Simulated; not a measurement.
# Pt3Sm, r2SCAN +U with spin-orbit coupling: a self-consistent calculation at fixed positions

Program: an electronic-structure code (development build), plane waves with its own PAW datasets. The cell is a known structure type with other elements put in, at an estimated volume. It was generated, and needn't be a real material.

## Input

Lengths are in Å, energies in eV and positions fractional. Keys for the starting density, mixing and convergence are left out.

```yaml
crystal:
  lattice:
    - [4.247139, 0.0, 0.0]
    - [0.0, 4.247139, 0.0]
    - [0.0, 0.0, 4.247139]
  atoms:
    - { symbol: Pt, position: [0.0, 0.5, 0.5] }
    - { symbol: Pt, position: [0.5, 0.0, 0.5] }
    - { symbol: Pt, position: [0.5, 0.5, 0.0] }
    - { symbol: Sm, position: [0.0, 0.0, 0.0] }
kpoints:
  mp_grid: { grid: [4, 4, 4], shift: [0.5, 0.5, 0.5] }
magnetization:
  noncollinear: true
  spin_orbit: true
scf:
  occupations: { method: gaussian, width: 0.111 }
hamiltonian:
  pseudopotentials: { kind: paw_fr }
  xc: r2scan
  hubbard:
    projectors: all-electron-ortho-atomic
    sites: [{ species: Pt, l: d, u_eff: 5.05 }]
basis:
  ecutwfc: 500
```

## Result

- Free energy: -45768.6628 eV per cell, -11442.1657 eV per atom (its zero depends on the PAW datasets)
- Energy extrapolated to zero smearing: -45768.6232 eV per cell
- Valence electrons: 70
- k-points at the start of the run: 32 (the crystal's symmetry wasn't imposed)
- Spin: spinor wavefunctions, with every site's spin moment under 0.01 μB

Electrons near each atom are the smooth valence density's integral over a sphere (radii in Å: Pt 1.40, Sm 1.40). The spheres may overlap, only waves up to 11 Å⁻¹ are summed, and the values aren't ionic charges.

| Atom | Electrons |
|---|---|
| Pt 1 | 17.01 |
| Pt 2 | 17.01 |
| Pt 3 | 17.01 |
| Sm 4 | 13.66 |

Eigenvalues of the Hubbard occupation matrices (spin and orbital together):

- Pt 1 5d: 0.89 0.89 0.91 0.91 0.92 0.92 0.95 0.95 0.96 0.96
- Pt 2 5d: 0.89 0.89 0.91 0.91 0.92 0.92 0.95 0.95 0.96 0.96
- Pt 3 5d: 0.89 0.89 0.91 0.91 0.92 0.92 0.95 0.95 0.96 0.96

Long-wave Fourier components of the smooth valence density, as its integral over the cell times exp(-iG·r), in electrons:

| h k l | d, Å | Re | Im |
|---|---|---|---|
| 0 0 1 | 4.247 | -2.72 | 0.00 |
| 0 1 0 | 4.247 | -2.72 | 0.00 |
| 1 0 0 | 4.247 | -2.72 | 0.00 |
| 0 1 1 | 3.003 | -2.36 | 0.00 |
| 0 1 -1 | 3.003 | -2.36 | 0.00 |
| 1 0 1 | 3.003 | -2.36 | 0.00 |
| 1 0 -1 | 3.003 | -2.36 | 0.00 |
| 1 1 0 | 3.003 | -2.36 | 0.00 |
| 1 -1 0 | 3.003 | -2.36 | 0.00 |
| 1 1 1 | 2.452 | 33.2 | 0.00 |
| 1 1 -1 | 2.452 | 33.2 | 0.00 |
| 1 -1 1 | 2.452 | 33.2 | 0.00 |
| 1 -1 -1 | 2.452 | 33.2 | 0.00 |
| 0 0 2 | 2.124 | 26.9 | 0.00 |

A later search on this cell and these settings reached a lower state, so the state above isn't the ground state. An open f shell has many self-consistent states, and a run often ends in a higher one.
